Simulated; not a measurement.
# Ni6Pb4As2, PBE: a self-consistent calculation at fixed positions

Program: an electronic-structure code (development build), plane waves with its own PAW datasets. The cell is a known structure type with other elements put in, then strained and with its atoms displaced. It was generated, and needn't be a real material.

## Input

Lengths are in Å, energies in eV and positions fractional. Keys for the starting density, mixing and convergence are left out.

```yaml
crystal:
  lattice:
    - [5.610545, 3.540353, 0.050773]
    - [5.473125, -3.302867, 0.077286]
    - [-0.062728, 0.022444, -5.535358]
  atoms:
    - { symbol: Ni, position: [0.944926, 0.058465, 0.971049] }
    - { symbol: Ni, position: [0.05587, 0.95327, 0.47476] }
    - { symbol: Pb, position: [0.667561, 0.987269, 0.720846] }
    - { symbol: Pb, position: [0.344851, 0.994011, 0.198218] }
    - { symbol: Pb, position: [0.010558, 0.333007, 0.702] }
    - { symbol: Pb, position: [0.992865, 0.671441, 0.188653] }
    - { symbol: As, position: [0.29246, 0.70898, 0.792602] }
    - { symbol: As, position: [0.69195, 0.281909, 0.296154] }
    - { symbol: Ni, position: [0.426938, 0.331676, 0.98675] }
    - { symbol: Ni, position: [0.565065, 0.675584, 0.488552] }
    - { symbol: Ni, position: [0.662611, 0.567509, 0.016892] }
    - { symbol: Ni, position: [0.330388, 0.425312, 0.48766] }
kpoints:
  mp_grid: { grid: [3, 3, 3], shift: [0.0, 0.5, 0.5] }
magnetization:
  spin_polarized: false
scf:
  occupations: { method: fermi_dirac }
  lower_state_search: "off"
hamiltonian:
  pseudopotentials: { kind: paw }
  xc: pbe
basis:
  ecutwfc: 420
```

## Result

- Free energy: -92376.3603 eV per cell, -7698.0300 eV per atom (its zero depends on the PAW datasets)
- Energy extrapolated to zero smearing: -92376.2727 eV per cell
- Valence electrons: 194
- k-points at the start of the run: 14
- Spin: not polarised

Electrons near each atom are the smooth valence density's integral over a sphere (radii in Å: Ni 1.38, Pb 1.40, As 1.40). The spheres may overlap, only waves up to 11 Å⁻¹ are summed, and the values aren't ionic charges.

| Atom | Electrons |
|---|---|
| Ni 1 | 17.81 |
| Ni 2 | 17.76 |
| Pb 3 | 12.18 |
| Pb 4 | 12.18 |
| Pb 5 | 12.16 |
| Pb 6 | 12.15 |
| As 7 | 14.26 |
| As 8 | 14.28 |
| Ni 9 | 17.72 |
| Ni 10 | 17.67 |
| Ni 11 | 17.66 |
| Ni 12 | 17.64 |

Long-wave Fourier components of the smooth valence density, as its integral over the cell times exp(-iG·r), in electrons:

| h k l | d, Å | Re | Im |
|---|---|---|---|
| 1 0 0 | 5.930 | -13.0 | -1.38 |
| 0 1 0 | 5.713 | -8.39 | -0.15 |
| 1 1 0 | 5.537 | 38.8 | 0.88 |
| 0 0 1 | 5.534 | 2.04 | -1.66 |
| 1 0 -1 | 4.056 | -6.26 | 10.6 |
| 1 0 1 | 4.036 | 6.32 | 17.3 |
| 0 1 -1 | 4.014 | 2.32 | -13.6 |
| 1 1 -1 | 3.960 | 1.34 | 2.16 |
| 0 1 1 | 3.938 | -3.12 | -9.60 |
| 1 1 1 | 3.870 | -1.06 | 0.83 |
| 1 -1 0 | 3.419 | 34.8 | 2.30 |
| 2 1 0 | 3.307 | 35.7 | 0.15 |
| 1 2 0 | 3.193 | 41.1 | -2.59 |
| 2 0 0 | 2.965 | 17.1 | -1.19 |

This state isn't known to be the ground state.
